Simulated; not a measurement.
# I2Se2Na2, r2SCAN: a self-consistent calculation at fixed positions

Program: an electronic-structure code (development build), plane waves with its own PAW datasets. The cell is a known structure type with other elements put in, at an estimated volume. It was generated, and needn't be a real material.

## Input

Lengths are in Å, energies in eV and positions fractional. Keys for the starting density, mixing and convergence are left out.

```yaml
crystal:
  lattice:
    - [4.883812, 0.0, 0.0]
    - [0.0, 4.883812, 0.0]
    - [0.0, 0.0, 7.914907]
  atoms:
    - { symbol: I, position: [0.25, 0.25, 0.65] }
    - { symbol: I, position: [0.75, 0.75, 0.35] }
    - { symbol: Se, position: [0.25, 0.25, 0.21] }
    - { symbol: Se, position: [0.75, 0.75, 0.79] }
    - { symbol: Na, position: [0.75, 0.25, 0.0] }
    - { symbol: Na, position: [0.25, 0.75, 0.0] }
kpoints:
  mp_grid: { grid: [4, 4, 3], shift: [0.0, 0.0, 0.0] }
magnetization:
  spin_polarized: false
scf:
  occupations: { method: fermi_dirac }
  lower_state_search: "off"
hamiltonian:
  pseudopotentials: { kind: paw }
  xc: r2scan
basis:
  ecutwfc: 500
```

## Result

- Free energy: -28990.4969 eV per cell, -4831.7495 eV per atom (its zero depends on the PAW datasets)
- Energy extrapolated to zero smearing: -28990.3213 eV per cell
- Valence electrons: 84
- k-points at the start of the run: 12
- Spin: not polarised

Electrons near each atom are the smooth valence density's integral over a sphere (radii in Å: I 1.40, Se 1.40, Na 1.40). The spheres may overlap, only waves up to 11 Å⁻¹ are summed, and the values aren't ionic charges.

| Atom | Electrons |
|---|---|
| I 1 | 14.91 |
| I 2 | 14.91 |
| Se 3 | 14.74 |
| Se 4 | 14.74 |
| Na 5 | 8.24 |
| Na 6 | 8.24 |

Long-wave Fourier components of the smooth valence density, as its integral over the cell times exp(-iG·r), in electrons:

| h k l | d, Å | Re | Im |
|---|---|---|---|
| 0 0 1 | 7.915 | 5.94 | 0.00 |
| 0 1 1 | 4.156 | -4.53 | 0.00 |
| 0 1 -1 | 4.156 | 4.53 | 0.00 |
| 1 0 1 | 4.156 | -4.53 | 0.00 |
| 1 0 -1 | 4.156 | 4.53 | 0.00 |
| 0 0 2 | 3.958 | -15.1 | 0.00 |
| 1 1 0 | 3.453 | -32.1 | 0.00 |
| 1 -1 0 | 3.453 | 32.1 | 0.00 |
| 1 1 1 | 3.165 | 20.2 | 0.00 |
| 1 1 -1 | 3.165 | 20.2 | 0.00 |
| 1 -1 1 | 3.165 | -20.2 | 0.00 |
| 1 -1 -1 | 3.165 | -20.2 | 0.00 |
| 0 1 2 | 3.075 | -30.2 | 0.00 |
| 0 1 -2 | 3.075 | 30.2 | 0.00 |

This state isn't known to be the ground state.
